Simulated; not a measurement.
# HgO3H6, a composed functional: a self-consistent calculation at fixed positions

Program: an electronic-structure code (development build), plane waves with its own PAW datasets. The system is an isolated atom, molecule or cluster in a periodic box.

## Input

Lengths are in Å, energies in eV and positions fractional. Keys for the starting density, mixing and convergence are left out.

```yaml
crystal:
  lattice:
    - [14.839547, 0.0, 0.0]
    - [0.0, 14.839547, 0.0]
    - [0.0, 0.0, 14.839547]
  atoms:
    - { symbol: Hg, position: [0.5, 0.5, 0.5] }
    - { symbol: O, position: [0.626784932, 0.5, 0.552085382] }
    - { symbol: H, position: [0.643191238, 0.5, 0.615358845] }
    - { symbol: H, position: [0.682933691, 0.5, 0.518618759] }
    - { symbol: O, position: [0.436607534, 0.609798972, 0.552085382] }
    - { symbol: H, position: [0.428404381, 0.624007249, 0.615358845] }
    - { symbol: H, position: [0.408533154, 0.658425224, 0.518618759] }
    - { symbol: O, position: [0.436607534, 0.390201028, 0.552085382] }
    - { symbol: H, position: [0.428404381, 0.375992751, 0.615358845] }
    - { symbol: H, position: [0.408533154, 0.341574776, 0.518618759] }
kpoints:
  mp_grid: { grid: [1, 1, 1], shift: [0.0, 0.0, 0.0] }
magnetization:
  spin_polarized: false
scf:
  occupations: { method: gaussian, width: 0.0947 }
  lower_state_search: "off"
hamiltonian:
  pseudopotentials: { kind: paw }
  xc: { exchange: r2scan, correlation: pbesol }
basis:
  ecutwfc: 500
```

## Result

- Free energy: -15643.0413 eV per cell, -1564.3041 eV per atom (its zero depends on the PAW datasets)
- Energy extrapolated to zero smearing: -15643.0413 eV per cell
- Valence electrons: 44
- k-points at the start of the run: 1
- Spin: not polarised

Electrons near each atom are the smooth valence density's integral over a sphere (radii in Å: Hg 1.40, O 0.95, H 0.66). The spheres may overlap, only waves up to 11 Å⁻¹ are summed, and the values aren't ionic charges.

| Atom | Electrons |
|---|---|
| Hg 1 | 18.99 |
| O 2 | 6.07 |
| H 3 | 1.05 |
| H 4 | 1.04 |
| O 5 | 6.07 |
| H 6 | 1.05 |
| H 7 | 1.04 |
| O 8 | 6.07 |
| H 9 | 1.05 |
| H 10 | 1.04 |

Long-wave Fourier components of the smooth valence density, as its integral over the cell times exp(-iG·r), in electrons:

| h k l | d, Å | Re | Im |
|---|---|---|---|
| 0 0 1 | 14.839 | -41.5 | 7.64 |
| 0 1 0 | 14.839 | -39.1 | 0.00 |
| 1 0 0 | 14.839 | -39.1 | -0.57 |
| 0 1 1 | 10.493 | 37.1 | -6.23 |
| 0 1 -1 | 10.493 | 37.1 | 6.23 |
| 1 0 1 | 10.493 | 37.2 | -5.72 |
| 1 0 -1 | 10.493 | 36.9 | 6.75 |
| 1 1 0 | 10.493 | 34.8 | -1.05 |
| 1 -1 0 | 10.493 | 34.8 | -1.05 |
| 1 1 1 | 8.568 | -32.7 | 5.96 |
| 1 1 -1 | 8.568 | -33.4 | -4.02 |
| 1 -1 1 | 8.568 | -32.7 | 5.96 |
| 1 -1 -1 | 8.568 | -33.4 | -4.02 |
| 0 0 2 | 7.420 | 35.0 | -13.3 |

This state isn't known to be the ground state.
